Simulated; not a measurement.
# H3, a composed functional: a self-consistent calculation at fixed positions

Program: an electronic-structure code (development build), plane waves with its own PAW datasets. The cell is a known structure type with other elements put in, at an estimated volume, with no exact symmetry. It was generated, and needn't be a real material.

## Input

Lengths are in Å, energies in eV and positions fractional. Keys for the starting density, mixing and convergence are left out.

```yaml
crystal:
  lattice:
    - [2.54003307, -0.04414259, 0.02146706]
    - [-1.30824465, 2.34326535, 0.02172277]
    - [0.02855298, 0.04984627, 3.53630289]
  atoms:
    - { symbol: H, position: [0.232032, 0.009935, 0.309841] }
    - { symbol: H, position: [0.977203, 0.217359, 0.67923] }
    - { symbol: H, position: [0.714061, 0.733784, 0.008089] }
kpoints:
  mp_grid: { grid: [8, 8, 5], shift: [0.5, 0.0, 0.0] }
magnetization:
  spin_polarized: false
scf:
  occupations: { method: fermi_dirac }
  lower_state_search: "off"
hamiltonian:
  pseudopotentials: { kind: paw }
  xc: { exchange: r2scan, correlation: pbe }
basis:
  ecutwfc: 500
```

## Result

- Free energy: -43.4344 eV per cell, -14.4781 eV per atom (its zero depends on the PAW datasets)
- Energy extrapolated to zero smearing: -43.4237 eV per cell
- Valence electrons: 3
- k-points at the start of the run: 160
- Spin: not polarised

Electrons near each atom are the smooth valence density's integral over a sphere (radii in Å: H 0.66). The spheres may overlap, only waves up to 11 Å⁻¹ are summed, and the values aren't ionic charges.

| Atom | Electrons |
|---|---|
| H 1 | 0.43 |
| H 2 | 0.44 |
| H 3 | 0.44 |

Long-wave Fourier components of the smooth valence density, as its integral over the cell times exp(-iG·r), in electrons:

| h k l | d, Å | Re | Im |
|---|---|---|---|
| 0 0 1 | 3.535 | 0.13 | -0.04 |
| 0 1 0 | 2.320 | 0.55 | 0.00 |
| 1 -1 0 | 2.260 | 0.58 | 0.07 |
| 1 0 0 | 2.196 | 0.42 | 0.07 |
| 0 1 1 | 1.965 | 0.12 | 0.26 |
| 0 1 -1 | 1.914 | -0.38 | 0.59 |
| 1 -1 1 | 1.905 | -0.29 | -0.03 |
| 1 -1 -1 | 1.903 | 0.73 | 0.06 |
| 1 0 1 | 1.889 | -0.44 | 0.55 |
| 1 0 -1 | 1.842 | 0.10 | 0.17 |
| 0 0 2 | 1.767 | -0.08 | -0.05 |
| 0 1 2 | 1.425 | -0.21 | 0.29 |
| 1 0 2 | 1.396 | -0.01 | 0.12 |
| 1 -1 2 | 1.393 | 0.28 | 0.02 |

This state isn't known to be the ground state.
